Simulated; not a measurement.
# Zn2Al4O8, a composed functional: a self-consistent calculation at fixed positions

Program: an electronic-structure code (development build), plane waves with its own PAW datasets. The cell matches entry 1011001 of the Crystallography Open Database, at 1.050 times its volume per atom.

## Input

Lengths are in Å, energies in eV and positions fractional. Keys for the starting density, mixing and convergence are left out.

```yaml
crystal:
  lattice:
    - [0.0, 4.09843304, 4.09843304]
    - [4.09843304, 0.0, 4.09843304]
    - [4.09843304, 4.09843304, 0.0]
  atoms:
    - { symbol: Zn, position: [0.0, 0.0, 0.0] }
    - { symbol: Zn, position: [0.25, 0.25, 0.25] }
    - { symbol: Al, position: [0.625, 0.625, 0.625] }
    - { symbol: Al, position: [0.125, 0.625, 0.625] }
    - { symbol: Al, position: [0.625, 0.625, 0.125] }
    - { symbol: Al, position: [0.625, 0.125, 0.625] }
    - { symbol: O, position: [0.375, 0.375, 0.375] }
    - { symbol: O, position: [0.375, 0.875, 0.875] }
    - { symbol: O, position: [0.375, 0.375, 0.875] }
    - { symbol: O, position: [0.875, 0.375, 0.875] }
    - { symbol: O, position: [0.875, 0.375, 0.375] }
    - { symbol: O, position: [0.875, 0.875, 0.875] }
    - { symbol: O, position: [0.375, 0.875, 0.375] }
    - { symbol: O, position: [0.875, 0.875, 0.375] }
kpoints:
  mp_grid: { grid: [4, 4, 4], shift: [0.0, 0.0, 0.0] }
magnetization:
  spin_polarized: false
scf:
  occupations: { method: fermi_dirac }
  lower_state_search: "off"
hamiltonian:
  pseudopotentials: { kind: paw }
  xc: { exchange: r2scan, correlation: pbe }
basis:
  ecutwfc: 500
```

## Result

- Free energy: -13375.1869 eV per cell, -955.3705 eV per atom (its zero depends on the PAW datasets)
- Energy extrapolated to zero smearing: -13375.1869 eV per cell
- Valence electrons: 84
- k-points at the start of the run: 8
- Spin: not polarised

Electrons near each atom are the smooth valence density's integral over a sphere (radii in Å: Zn 1.40, Al 1.40, O 0.95). The spheres may overlap, only waves up to 11 Å⁻¹ are summed, and the values aren't ionic charges.

| Atom | Electrons |
|---|---|
| Zn 1 | 13.37 |
| Zn 2 | 13.37 |
| Al 3 | 2.74 |
| Al 4 | 2.74 |
| Al 5 | 2.74 |
| Al 6 | 2.74 |
| O 7 | 5.86 |
| O 8 | 5.86 |
| O 9 | 5.86 |
| O 10 | 5.86 |
| O 11 | 5.86 |
| O 12 | 5.86 |
| O 13 | 5.86 |
| O 14 | 5.86 |

Long-wave Fourier components of the smooth valence density, as its integral over the cell times exp(-iG·r), in electrons:

| h k l | d, Å | Re | Im |
|---|---|---|---|
| 0 0 1 | 4.732 | 8.15 | -8.15 |
| 0 1 0 | 4.732 | 8.15 | -8.15 |
| 1 0 0 | 4.732 | 8.15 | -8.15 |
| 1 1 1 | 4.732 | 8.15 | 8.15 |
| 0 1 -1 | 2.898 | 16.5 | 0.00 |
| 1 0 -1 | 2.898 | 16.5 | 0.00 |
| 1 1 2 | 2.898 | 16.5 | 0.00 |
| 1 2 1 | 2.898 | 16.5 | 0.00 |
| 1 -1 0 | 2.898 | 16.5 | 0.00 |
| 2 1 1 | 2.898 | 16.5 | 0.00 |
| 0 1 2 | 2.471 | 7.67 | 7.67 |
| 0 2 1 | 2.471 | 7.67 | 7.67 |
| 1 0 2 | 2.471 | 7.67 | 7.67 |
| 1 1 -1 | 2.471 | 7.67 | -7.67 |

This state isn't known to be the ground state.
